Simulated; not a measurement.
# AgBiS2, PBE0: a self-consistent calculation at fixed positions

Program: an electronic-structure code (development build), plane waves with its own PAW datasets. The cell is a known structure type with other elements put in, at an estimated volume. It was generated, and needn't be a real material.

## Input

Lengths are in Å, energies in eV and positions fractional. Keys for the starting density, mixing and convergence are left out.

```yaml
crystal:
  lattice:
    - [1.214892, -3.912576, 0.0]
    - [0.0, 2.144898, -3.490508]
    - [5.692836, 3.912576, 0.0]
  atoms:
    - { symbol: Ag, position: [0.0, 0.0, 0.0] }
    - { symbol: Bi, position: [0.5, 0.5, 0.5] }
    - { symbol: S, position: [0.26, 0.74, 0.78] }
    - { symbol: S, position: [0.74, 0.26, 0.22] }
kpoints:
  mp_grid: { grid: [3, 3, 2], shift: [0, 0, 0] }
magnetization:
  spin_polarized: false
scf:
  occupations: { method: fermi_dirac }
hamiltonian:
  pseudopotentials: { kind: paw }
  xc: pbe0
basis:
  ecutwfc: 420
```

## Result

The hybrid ran on the mesh above. Its free energy and density were then corrected to a 5×5×3 mesh, by adding the change that a PBE run showed between the two meshes.

- Free energy: -21796.5341 eV per cell, -5449.1335 eV per atom (its zero depends on the PAW datasets)
- Valence electrons: 46
- k-points at the start of the run: 8
- Spin: not polarised

Electrons near each atom are the smooth valence density's integral over a sphere (radii in Å: Ag 1.40, Bi 1.40, S 1.32). The spheres may overlap, only waves up to 11 Å⁻¹ are summed, and the values aren't ionic charges.

| Atom | Electrons |
|---|---|
| Ag 1 | 17.93 |
| Bi 2 | 12.48 |
| S 3 | 5.20 |
| S 4 | 5.20 |

Long-wave Fourier components of the smooth valence density, as the integral over the cell of the density times exp(-iG·r), in electrons:

| h k l | d, Å | Re | Im |
|---|---|---|---|
| 0 0 1 | 6.490 | 6.53 | 0.00 |
| 0 1 0 | 3.490 | 4.55 | 0.00 |
| 1 0 0 | 3.490 | 4.55 | 0.00 |
| 1 -1 -1 | 3.490 | 4.55 | 0.00 |
| 0 1 1 | 3.333 | 16.1 | 0.00 |
| 1 0 -1 | 3.333 | 16.1 | 0.00 |
| 1 -1 0 | 3.333 | 16.1 | 0.00 |
| 0 0 2 | 3.245 | 16.2 | 0.00 |
| 0 1 -1 | 2.867 | 24.4 | 0.00 |
| 1 0 1 | 2.867 | 24.4 | 0.00 |
| 1 -1 -2 | 2.867 | 24.4 | 0.00 |
| 0 1 2 | 2.623 | 3.55 | 0.00 |
| 1 0 -2 | 2.623 | 3.55 | 0.00 |
| 1 -1 1 | 2.623 | 3.54 | 0.00 |

This state isn't known to be the ground state.
